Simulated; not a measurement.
# Te4I4Zn2, a composed functional: a self-consistent calculation at fixed positions

Program: an electronic-structure code (development build), plane waves with its own PAW datasets. The cell is a known structure type with other elements put in, then strained and with its atoms displaced. It was generated, and needn't be a real material.

## Input

Lengths are in Å, energies in eV and positions fractional. Keys for the starting density, mixing and convergence are left out.

```yaml
crystal:
  lattice:
    - [0.012322, 0.009801, 7.174381]
    - [7.815806, -0.00505, 0.013407]
    - [3.896979, 7.345007, -3.57043]
  atoms:
    - { symbol: Te, position: [0.897464, 0.341829, 0.756651] }
    - { symbol: Te, position: [0.100626, 0.702769, 0.202493] }
    - { symbol: Te, position: [0.598164, 0.091942, 0.215008] }
    - { symbol: Te, position: [0.404554, 0.888461, 0.814281] }
    - { symbol: I, position: [0.162417, 0.186447, 0.32391] }
    - { symbol: I, position: [0.854002, 0.84279, 0.699048] }
    - { symbol: I, position: [0.339317, 0.471887, 0.699696] }
    - { symbol: I, position: [0.666287, 0.485717, 0.328467] }
    - { symbol: Zn, position: [0.251654, 0.996509, 0.033106] }
    - { symbol: Zn, position: [0.791472, 0.989632, 0.023801] }
kpoints:
  mp_grid: { grid: [3, 3, 3], shift: [0.0, 0.0, 0.0] }
magnetization:
  spin_polarized: false
scf:
  occupations: { method: cold, width: 0.0508 }
  lower_state_search: "off"
hamiltonian:
  pseudopotentials: { kind: paw }
  xc: { exchange: { rpbe: 0.37, b88: 0.63 }, correlation: pbe }
basis:
  ecutwfc: 420
```

## Result

- Free energy: -64758.0410 eV per cell, -6475.8041 eV per atom (its zero depends on the PAW datasets)
- Energy extrapolated to zero smearing: -64758.0395 eV per cell
- Valence electrons: 156
- k-points at the start of the run: 14
- Spin: not polarised

Electrons near each atom are the smooth valence density's integral over a sphere (radii in Å: Te 1.40, I 1.40, Zn 1.40). The spheres may overlap, only waves up to 11 Å⁻¹ are summed, and the values aren't ionic charges.

| Atom | Electrons |
|---|---|
| Te 1 | 13.83 |
| Te 2 | 13.97 |
| Te 3 | 13.88 |
| Te 4 | 13.83 |
| I 5 | 14.96 |
| I 6 | 14.93 |
| I 7 | 14.93 |
| I 8 | 14.93 |
| Zn 9 | 11.02 |
| Zn 10 | 10.97 |

Long-wave Fourier components of the smooth valence density, as its integral over the cell times exp(-iG·r), in electrons:

| h k l | d, Å | Re | Im |
|---|---|---|---|
| 0 0 1 | 7.352 | 11.6 | -2.27 |
| 0 1 0 | 6.905 | 17.0 | -1.32 |
| 0 1 1 | 6.898 | 19.2 | 2.59 |
| 1 0 0 | 6.455 | 3.63 | -0.72 |
| 1 0 -1 | 6.441 | 0.16 | -4.97 |
| 1 1 0 | 5.294 | -0.39 | 2.08 |
| 1 -1 -1 | 5.276 | 6.60 | -2.55 |
| 1 1 1 | 4.299 | 2.55 | 1.63 |
| 1 1 -1 | 4.294 | -1.27 | 3.95 |
| 1 -1 0 | 4.293 | -1.97 | -3.08 |
| 1 -1 -2 | 4.281 | 5.81 | -3.34 |
| 0 1 -1 | 4.155 | 40.7 | 15.0 |
| 0 1 2 | 4.150 | 35.2 | -3.67 |
| 1 0 1 | 4.052 | -1.56 | -2.29 |

This state isn't known to be the ground state.
